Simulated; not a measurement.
# Si2Li2Ga2, r2SCAN: a self-consistent calculation at fixed positions

Program: an electronic-structure code (development build), plane waves with its own PAW datasets. The cell is disordered. It was generated, and needn't be a real material.

## Input

Lengths are in Å, energies in eV and positions fractional. Keys for the starting density, mixing and convergence are left out.

```yaml
crystal:
  lattice:
    - [3.774746, 4.191602, 0.572324]
    - [-1.945215, 4.131741, 0.471875]
    - [-0.241558, 0.763389, 4.969171]
  atoms:
    - { symbol: Si, position: [0.563644, 0.577465, 0.065456] }
    - { symbol: Si, position: [0.283706, 0.170046, 0.881233] }
    - { symbol: Li, position: [0.891909, 0.97809, 0.887535] }
    - { symbol: Li, position: [0.675483, 0.004927, 0.425436] }
    - { symbol: Ga, position: [0.990442, 0.378405, 0.321591] }
    - { symbol: Ga, position: [0.326939, 0.700408, 0.554627] }
kpoints:
  mp_grid: { grid: [4, 4, 4], shift: [0.5, 0.0, 0.5] }
magnetization:
  spin_polarized: false
scf:
  occupations: { method: cold, width: 0.2754 }
  lower_state_search: "off"
hamiltonian:
  pseudopotentials: { kind: paw }
  xc: r2scan
basis:
  ecutwfc: 500
```

## Result

- Free energy: -9267.8506 eV per cell, -1544.6418 eV per atom (its zero depends on the PAW datasets)
- Energy extrapolated to zero smearing: -9267.8502 eV per cell
- Valence electrons: 40
- k-points at the start of the run: 32
- Spin: not polarised

Electrons near each atom are the smooth valence density's integral over a sphere (radii in Å: Si 1.40, Li 1.40, Ga 1.40). The spheres may overlap, only waves up to 11 Å⁻¹ are summed, and the values aren't ionic charges.

| Atom | Electrons |
|---|---|
| Si 1 | 3.06 |
| Si 2 | 3.05 |
| Li 3 | 2.58 |
| Li 4 | 2.59 |
| Ga 5 | 11.81 |
| Ga 6 | 11.86 |

Long-wave Fourier components of the smooth valence density, as the integral over the cell of the density times exp(-iG·r), in electrons:

| h k l | d, Å | Re | Im |
|---|---|---|---|
| 1 0 0 | 5.192 | 3.84 | -7.21 |
| 0 0 1 | 4.844 | -11.5 | -5.12 |
| 0 1 0 | 4.129 | -7.33 | 2.12 |
| 1 1 0 | 4.027 | 3.12 | -8.06 |
| 1 0 1 | 3.708 | 5.33 | -1.89 |
| 1 1 1 | 3.614 | -11.0 | 11.9 |
| 0 1 1 | 3.523 | -3.27 | 0.87 |
| 1 0 -1 | 3.396 | -4.04 | 15.2 |
| 0 1 -1 | 2.863 | 12.5 | -11.0 |
| 1 -1 0 | 2.775 | -10.6 | 13.7 |
| 1 1 -1 | 2.752 | 1.40 | -5.56 |
| 2 1 0 | 2.683 | -11.7 | -11.7 |
| 2 1 1 | 2.610 | 2.51 | 16.1 |
| 2 0 0 | 2.596 | 2.80 | 7.91 |

This state isn't known to be the ground state.
